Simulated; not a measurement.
# GeCa2Cl6, r2SCAN: a self-consistent calculation at fixed positions

Program: an electronic-structure code (development build), plane waves with its own PAW datasets. The cell is a known structure type with other elements put in, at an estimated volume, with no exact symmetry. It was generated, and needn't be a real material.

## Input

Lengths are in Å, energies in eV and positions fractional. Keys for the starting density, mixing and convergence are left out.

```yaml
crystal:
  lattice:
    - [-0.02993246, 4.78560769, 4.7751034]
    - [4.79584739, -0.03956393, 4.78473486]
    - [4.78910101, 4.7884948, -0.03281856]
  atoms:
    - { symbol: Ge, position: [0.002077, 0.991014, 0.006265] }
    - { symbol: Ca, position: [0.258999, 0.229796, 0.256653] }
    - { symbol: Ca, position: [0.722776, 0.757661, 0.760069] }
    - { symbol: Cl, position: [0.768056, 0.220565, 0.25859] }
    - { symbol: Cl, position: [0.223843, 0.752117, 0.265406] }
    - { symbol: Cl, position: [0.297427, 0.756603, 0.694666] }
    - { symbol: Cl, position: [0.727941, 0.26773, 0.760358] }
    - { symbol: Cl, position: [0.268328, 0.235006, 0.740846] }
    - { symbol: Cl, position: [0.778121, 0.724376, 0.206894] }
kpoints:
  mp_grid: { grid: [3, 3, 3], shift: [0.0, 0.0, 0.5] }
magnetization:
  spin_polarized: false
scf:
  occupations: { method: fermi_dirac }
  lower_state_search: "off"
hamiltonian:
  pseudopotentials: { kind: paw }
  xc: r2scan
basis:
  ecutwfc: 500
```

## Result

- Free energy: -14461.9910 eV per cell, -1606.8879 eV per atom (its zero depends on the PAW datasets)
- Energy extrapolated to zero smearing: -14461.9905 eV per cell
- Valence electrons: 76
- k-points at the start of the run: 14
- Spin: not polarised

Electrons near each atom are the smooth valence density's integral over a sphere (radii in Å: Ge 1.40, Ca 1.40, Cl 1.28). The spheres may overlap, only waves up to 11 Å⁻¹ are summed, and the values aren't ionic charges.

| Atom | Electrons |
|---|---|
| Ge 1 | 13.07 |
| Ca 2 | 8.09 |
| Ca 3 | 8.11 |
| Cl 4 | 6.28 |
| Cl 5 | 6.29 |
| Cl 6 | 6.23 |
| Cl 7 | 6.25 |
| Cl 8 | 6.26 |
| Cl 9 | 6.27 |

Long-wave Fourier components of the smooth valence density, as its integral over the cell times exp(-iG·r), in electrons:

| h k l | d, Å | Re | Im |
|---|---|---|---|
| 0 1 0 | 5.568 | 13.9 | 0.83 |
| 0 0 1 | 5.558 | 11.0 | -0.44 |
| 1 0 0 | 5.553 | 9.78 | -0.11 |
| 1 1 1 | 5.507 | 11.7 | -0.02 |
| 0 1 1 | 4.807 | 7.80 | -0.34 |
| 1 0 1 | 4.807 | 8.13 | -1.86 |
| 1 1 0 | 4.796 | 7.79 | -1.22 |
| 1 -1 0 | 3.412 | 13.9 | -2.27 |
| 0 1 -1 | 3.410 | 13.5 | 1.60 |
| 1 0 -1 | 3.404 | 15.0 | 8.81 |
| 1 2 1 | 3.387 | 14.3 | -1.70 |
| 1 1 2 | 3.386 | 13.7 | 1.40 |
| 2 1 1 | 3.380 | 13.8 | -1.75 |
| 1 -1 1 | 2.910 | 9.46 | -1.14 |

This state isn't known to be the ground state.
